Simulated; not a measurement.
# Yb2Si2F7, a composed functional: a self-consistent calculation at fixed positions

Program: an electronic-structure code (development build), plane waves with its own PAW datasets. The cell is a slab in vacuum. It was generated, and needn't be a real material.

## Input

Lengths are in Å, energies in eV and positions fractional. Keys for the starting density, mixing and convergence are left out.

```yaml
crystal:
  lattice:
    - [6.046306, 0.0, 0.0]
    - [0.785633, 5.120436, 0.0]
    - [0.0, 0.0, 21.8290159]
  atoms:
    - { symbol: Yb, position: [0.547842, 0.072038, 0.48401101] }
    - { symbol: Yb, position: [0.068361, 0.077345, 0.5829265] }
    - { symbol: Si, position: [0.140524, 0.645208, 0.46161767] }
    - { symbol: Si, position: [0.483858, 0.615113, 0.61061002] }
    - { symbol: F, position: [0.956658, 0.519602, 0.41152234] }
    - { symbol: F, position: [0.197192, 0.40726, 0.50621725] }
    - { symbol: F, position: [0.366523, 0.871147, 0.57654664] }
    - { symbol: F, position: [0.943457, 0.85257, 0.51990443] }
    - { symbol: F, position: [0.573604, 0.281809, 0.38938998] }
    - { symbol: F, position: [0.681694, 0.354552, 0.56072428] }
    - { symbol: F, position: [0.304106, 0.793241, 0.43124248] }
kpoints:
  mp_grid: { grid: [3, 4, 1], shift: [0.0, 0.5, 0.0] }
magnetization:
  spin_polarized: false
scf:
  occupations: { method: fermi_dirac }
  lower_state_search: "off"
hamiltonian:
  pseudopotentials: { kind: paw }
  xc: { exchange: { pbe: 0.72, rpw86: 0.28 }, correlation: pbe }
efield:
  axis: 3
  dipole_correction: true
basis:
  ecutwfc: 420
```

## Result

- Free energy: -34580.7405 eV per cell, -3143.7037 eV per atom (its zero depends on the PAW datasets)
- Energy extrapolated to zero smearing: -34580.6417 eV per cell
- Valence electrons: 105
- k-points at the start of the run: 6
- Spin: not polarised

Electrons near each atom are the smooth valence density's integral over a sphere (radii in Å: Yb 1.40, Si 1.40, F 0.96). The spheres may overlap, only waves up to 11 Å⁻¹ are summed, and the values aren't ionic charges.

| Atom | Electrons |
|---|---|
| Yb 1 | 21.99 |
| Yb 2 | 22.40 |
| Si 3 | 7.02 |
| Si 4 | 4.30 |
| F 5 | 6.67 |
| F 6 | 6.84 |
| F 7 | 6.93 |
| F 8 | 6.77 |
| F 9 | 6.60 |
| F 10 | 6.69 |
| F 11 | 6.85 |

Long-wave Fourier components of the smooth valence density, as its integral over the cell times exp(-iG·r), in electrons:

| h k l | d, Å | Re | Im |
|---|---|---|---|
| 0 0 1 | 21.829 | -95.0 | 6.80 |
| 0 0 2 | 10.915 | 68.8 | -11.6 |
| 0 0 3 | 7.276 | -35.9 | 13.3 |
| 1 0 0 | 5.976 | -2.85 | -8.92 |
| 1 0 1 | 5.764 | 8.26 | 16.5 |
| 1 0 -1 | 5.764 | -1.65 | -0.69 |
| 0 0 4 | 5.457 | 6.56 | -11.9 |
| 1 0 2 | 5.242 | -12.6 | -20.1 |
| 1 0 -2 | 5.242 | 2.76 | 9.96 |
| 0 1 0 | 5.120 | 25.9 | -13.4 |
| 0 1 1 | 4.985 | -23.5 | 22.4 |
| 0 1 -1 | 4.985 | -25.9 | 1.44 |
| 0 1 2 | 4.636 | 18.0 | -25.4 |
| 0 1 -2 | 4.636 | 24.4 | 9.41 |

This state isn't known to be the ground state.
